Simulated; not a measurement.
# Cl12Os4, PBE: a self-consistent calculation at fixed positions

Program: an electronic-structure code (development build), plane waves with its own PAW datasets. The cell is a known structure type with other elements put in, then strained and with its atoms displaced. It was generated, and needn't be a real material.

## Input

Lengths are in Å, energies in eV and positions fractional. Keys for the starting density, mixing and convergence are left out.

```yaml
crystal:
  lattice:
    - [10.704188, 0.054001, -0.166594]
    - [0.028767, 5.804185, 0.015466]
    - [-0.096184, 0.016762, 6.104763]
  atoms:
    - { symbol: Cl, position: [0.600732, 0.245874, 0.594552] }
    - { symbol: Cl, position: [0.897647, 0.246489, 0.601352] }
    - { symbol: Cl, position: [0.096165, 0.745454, 0.396737] }
    - { symbol: Cl, position: [0.399495, 0.744581, 0.414237] }
    - { symbol: Os, position: [0.25161, 0.024823, 0.250632] }
    - { symbol: Os, position: [0.254003, 0.47891, 0.253467] }
    - { symbol: Os, position: [0.750493, 0.991765, 0.756203] }
    - { symbol: Os, position: [0.753311, 0.496291, 0.753823] }
    - { symbol: Cl, position: [0.413674, 0.250433, 0.094919] }
    - { symbol: Cl, position: [0.093615, 0.253477, 0.094452] }
    - { symbol: Cl, position: [0.901784, 0.743095, 0.895904] }
    - { symbol: Cl, position: [0.589298, 0.750277, 0.907168] }
    - { symbol: Cl, position: [0.254035, 0.254805, 0.569428] }
    - { symbol: Cl, position: [0.752758, 0.759458, 0.42226] }
    - { symbol: Cl, position: [0.249144, 0.743991, 0.952624] }
    - { symbol: Cl, position: [0.751698, 0.229845, 0.032641] }
kpoints:
  mp_grid: { grid: [2, 3, 3], shift: [0.0, 0.0, 0.5] }
magnetization:
  spin_polarized: false
scf:
  occupations: { method: fermi_dirac }
  lower_state_search: "off"
hamiltonian:
  pseudopotentials: { kind: paw }
  xc: pbe
basis:
  ecutwfc: 420
```

## Result

- Free energy: -58496.6602 eV per cell, -3656.0413 eV per atom (its zero depends on the PAW datasets)
- Energy extrapolated to zero smearing: -58496.4943 eV per cell
- Valence electrons: 148
- k-points at the start of the run: 10
- Spin: not polarised

Electrons near each atom are the smooth valence density's integral over a sphere (radii in Å: Cl 1.28, Os 1.40). The spheres may overlap, only waves up to 11 Å⁻¹ are summed, and the values aren't ionic charges.

| Atom | Electrons |
|---|---|
| Cl 1 | 6.30 |
| Cl 2 | 6.31 |
| Cl 3 | 6.20 |
| Cl 4 | 6.25 |
| Os 5 | 14.88 |
| Os 6 | 14.97 |
| Os 7 | 15.10 |
| Os 8 | 14.96 |
| Cl 9 | 6.25 |
| Cl 10 | 6.32 |
| Cl 11 | 6.37 |
| Cl 12 | 6.21 |
| Cl 13 | 6.31 |
| Cl 14 | 6.21 |
| Cl 15 | 6.25 |
| Cl 16 | 6.46 |

Long-wave Fourier components of the smooth valence density, as its integral over the cell times exp(-iG·r), in electrons:

| h k l | d, Å | Re | Im |
|---|---|---|---|
| 1 0 0 | 10.700 | -0.45 | 0.50 |
| 0 0 1 | 6.103 | 1.29 | 0.69 |
| 0 1 0 | 5.804 | 0.15 | -3.39 |
| 1 0 -1 | 5.374 | 59.0 | 0.82 |
| 2 0 0 | 5.350 | -58.6 | 2.19 |
| 1 0 1 | 5.231 | -58.2 | 1.96 |
| 1 1 0 | 5.123 | -3.55 | 2.04 |
| 1 -1 0 | 5.080 | 2.93 | 1.37 |
| 0 1 1 | 4.218 | -1.33 | -0.23 |
| 0 1 -1 | 4.194 | 2.30 | -0.02 |
| 2 0 -1 | 4.087 | 1.11 | -0.18 |
| 2 0 1 | 3.962 | -0.36 | -1.27 |
| 2 1 0 | 3.954 | -0.72 | 1.99 |
| 1 1 -1 | 3.943 | -1.00 | -3.50 |

This state isn't known to be the ground state.
